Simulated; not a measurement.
# Y4Na4O8, r2SCAN: a self-consistent calculation at fixed positions

Program: an electronic-structure code (development build), plane waves with its own PAW datasets. The cell is strained, with displaced atoms. It was generated, and needn't be a real material.

## Input

Lengths are in Å, energies in eV and positions fractional. Keys for the starting density, mixing and convergence are left out.

```yaml
crystal:
  lattice:
    - [-0.065135, 6.387391, 3.205035]
    - [4.773846, 0.001266, 3.206177]
    - [4.907066, 0.00097, -3.203242]
  atoms:
    - { symbol: "Y", position: [0.62267, 0.699035, 0.054795] }
    - { symbol: "Y", position: [0.37154, 0.325071, 0.922619] }
    - { symbol: Na, position: [0.120377, 0.453119, 0.297125] }
    - { symbol: Na, position: [0.885778, 0.541799, 0.706541] }
    - { symbol: "Y", position: [0.092218, 0.960478, 0.79007] }
    - { symbol: "Y", position: [0.911448, 0.041223, 0.206802] }
    - { symbol: O, position: [0.634721, 0.939184, 0.276296] }
    - { symbol: O, position: [0.622925, 0.42091, 0.877051] }
    - { symbol: O, position: [0.371321, 0.058926, 0.736934] }
    - { symbol: O, position: [0.3703, 0.546444, 0.154318] }
    - { symbol: Na, position: [0.621444, 0.193006, 0.552733] }
    - { symbol: Na, position: [0.378489, 0.811147, 0.4396] }
    - { symbol: O, position: [0.127004, 0.175739, 0.053381] }
    - { symbol: O, position: [0.122049, 0.708167, 0.58163] }
    - { symbol: O, position: [0.878615, 0.833224, 0.951204] }
    - { symbol: O, position: [0.863357, 0.302408, 0.402431] }
kpoints:
  mp_grid: { grid: [3, 4, 4], shift: [0.5, 0.0, 0.0] }
magnetization:
  spin_polarized: false
scf:
  occupations: { method: fermi_dirac }
  lower_state_search: "off"
hamiltonian:
  pseudopotentials: { kind: paw }
  xc: r2scan
basis:
  ecutwfc: 500
```

## Result

- Free energy: -25968.2393 eV per cell, -1623.0150 eV per atom (its zero depends on the PAW datasets)
- Energy extrapolated to zero smearing: -25968.2393 eV per cell
- Valence electrons: 128
- k-points at the start of the run: 26
- Spin: not polarised

Electrons near each atom are the smooth valence density's integral over a sphere (radii in Å: Y 1.40, Na 1.40, O 0.95). The spheres may overlap, only waves up to 11 Å⁻¹ are summed, and the values aren't ionic charges.

| Atom | Electrons |
|---|---|
| Y 1 | 9.25 |
| Y 2 | 9.37 |
| Na 3 | 8.61 |
| Na 4 | 8.58 |
| Y 5 | 9.25 |
| Y 6 | 9.36 |
| O 7 | 5.75 |
| O 8 | 5.80 |
| O 9 | 5.80 |
| O 10 | 5.75 |
| Na 11 | 8.56 |
| Na 12 | 8.51 |
| O 13 | 5.80 |
| O 14 | 5.83 |
| O 15 | 5.81 |
| O 16 | 5.79 |

Long-wave Fourier components of the smooth valence density, as the integral over the cell of the density times exp(-iG·r), in electrons:

| h k l | d, Å | Re | Im |
|---|---|---|---|
| 1 0 0 | 6.387 | 2.92 | -0.43 |
| 0 0 1 | 4.970 | 6.66 | -0.61 |
| 1 0 -1 | 4.970 | -5.50 | 0.40 |
| 1 1 0 | 4.891 | 3.50 | 1.73 |
| 0 1 0 | 4.890 | 2.07 | -1.01 |
| 0 1 1 | 4.839 | -1.34 | -0.28 |
| 1 1 1 | 3.858 | -2.55 | -0.72 |
| 1 -1 -1 | 3.856 | 2.48 | 0.59 |
| 1 0 1 | 3.343 | -0.52 | 0.01 |
| 2 0 -1 | 3.342 | 3.84 | -1.38 |
| 2 1 0 | 3.319 | 0.73 | 0.11 |
| 1 -1 0 | 3.318 | -0.25 | 0.29 |
| 1 1 -1 | 3.205 | -2.75 | 0.50 |
| 2 0 0 | 3.194 | 5.24 | -0.18 |

This state isn't known to be the ground state.
